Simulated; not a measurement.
# PtCdN6C6, a composed functional: a self-consistent calculation at fixed positions

Program: an electronic-structure code (development build), plane waves with its own PAW datasets. The cell is strained, with displaced atoms. It was generated, and needn't be a real material.

## Input

Lengths are in Å, energies in eV and positions fractional. Keys for the starting density, mixing and convergence are left out.

```yaml
crystal:
  lattice:
    - [0.00529591, 5.43830881, 5.48118831]
    - [5.45764028, 0.03828691, 5.44819731]
    - [5.50086899, 5.44854651, -0.00494179]
  atoms:
    - { symbol: Pt, position: [0.003925, 0.98938191, 0.00594289] }
    - { symbol: Cd, position: [0.49457706, 0.49706951, 0.50615735] }
    - { symbol: "N", position: [0.28582625, 0.27915639, 0.72017035] }
    - { symbol: "N", position: [0.7217842, 0.70516309, 0.29083521] }
    - { symbol: "N", position: [0.71096698, 0.28853435, 0.28744028] }
    - { symbol: "N", position: [0.28586571, 0.71290461, 0.71536492] }
    - { symbol: "N", position: [0.29135424, 0.71753262, 0.28708337] }
    - { symbol: "N", position: [0.71496021, 0.28471337, 0.71105771] }
    - { symbol: C, position: [0.18012861, 0.19385686, 0.81342067] }
    - { symbol: C, position: [0.81914826, 0.81374544, 0.18246504] }
    - { symbol: C, position: [0.81290829, 0.18834764, 0.18090562] }
    - { symbol: C, position: [0.19006744, 0.8126186, 0.82030838] }
    - { symbol: C, position: [0.18909022, 0.81510414, 0.1866458] }
    - { symbol: C, position: [0.81398816, 0.1911189, 0.81317899] }
kpoints:
  mp_grid: { grid: [3, 3, 3], shift: [0.5, 0.5, 0.0] }
magnetization:
  spin_polarized: false
scf:
  occupations: { method: fermi_dirac, width: 0.0123 }
  lower_state_search: "off"
hamiltonian:
  pseudopotentials: { kind: paw }
  xc: { exchange: r2scan, correlation: pbe }
basis:
  ecutwfc: 500
```

## Result

- Free energy: -24616.1912 eV per cell, -1758.2994 eV per atom (its zero depends on the PAW datasets)
- Energy extrapolated to zero smearing: -24616.1912 eV per cell
- Valence electrons: 92
- k-points at the start of the run: 14
- Spin: not polarised

Electrons near each atom are the smooth valence density's integral over a sphere (radii in Å: Pt 1.40, Cd 1.40, N 1.02, C 1.06). The spheres may overlap, only waves up to 11 Å⁻¹ are summed, and the values aren't ionic charges.

| Atom | Electrons |
|---|---|
| Pt 1 | 17.76 |
| Cd 2 | 18.61 |
| N 3 | 5.64 |
| N 4 | 5.41 |
| N 5 | 5.40 |
| N 6 | 5.44 |
| N 7 | 5.50 |
| N 8 | 5.52 |
| C 9 | 5.12 |
| C 10 | 4.85 |
| C 11 | 4.77 |
| C 12 | 4.86 |
| C 13 | 4.95 |
| C 14 | 4.92 |

Long-wave Fourier components of the smooth valence density, as its integral over the cell times exp(-iG·r), in electrons:

| h k l | d, Å | Re | Im |
|---|---|---|---|
| 0 0 1 | 6.322 | -0.14 | 0.20 |
| 1 1 1 | 6.315 | -0.34 | -0.23 |
| 1 0 0 | 6.306 | -0.23 | -0.96 |
| 0 1 0 | 6.256 | -0.69 | 0.52 |
| 0 1 1 | 5.476 | 51.1 | 0.16 |
| 1 1 0 | 5.467 | 50.8 | 0.95 |
| 1 0 1 | 5.424 | 50.8 | -1.37 |
| 1 0 -1 | 3.883 | 20.0 | 0.87 |
| 1 1 2 | 3.871 | 20.3 | -0.77 |
| 2 1 1 | 3.861 | 19.9 | 1.09 |
| 1 2 1 | 3.856 | 19.8 | 0.89 |
| 0 1 -1 | 3.841 | 19.5 | 1.96 |
| 1 -1 0 | 3.837 | 19.6 | -1.41 |
| 0 1 2 | 3.312 | -2.00 | 0.74 |

This state isn't known to be the ground state.
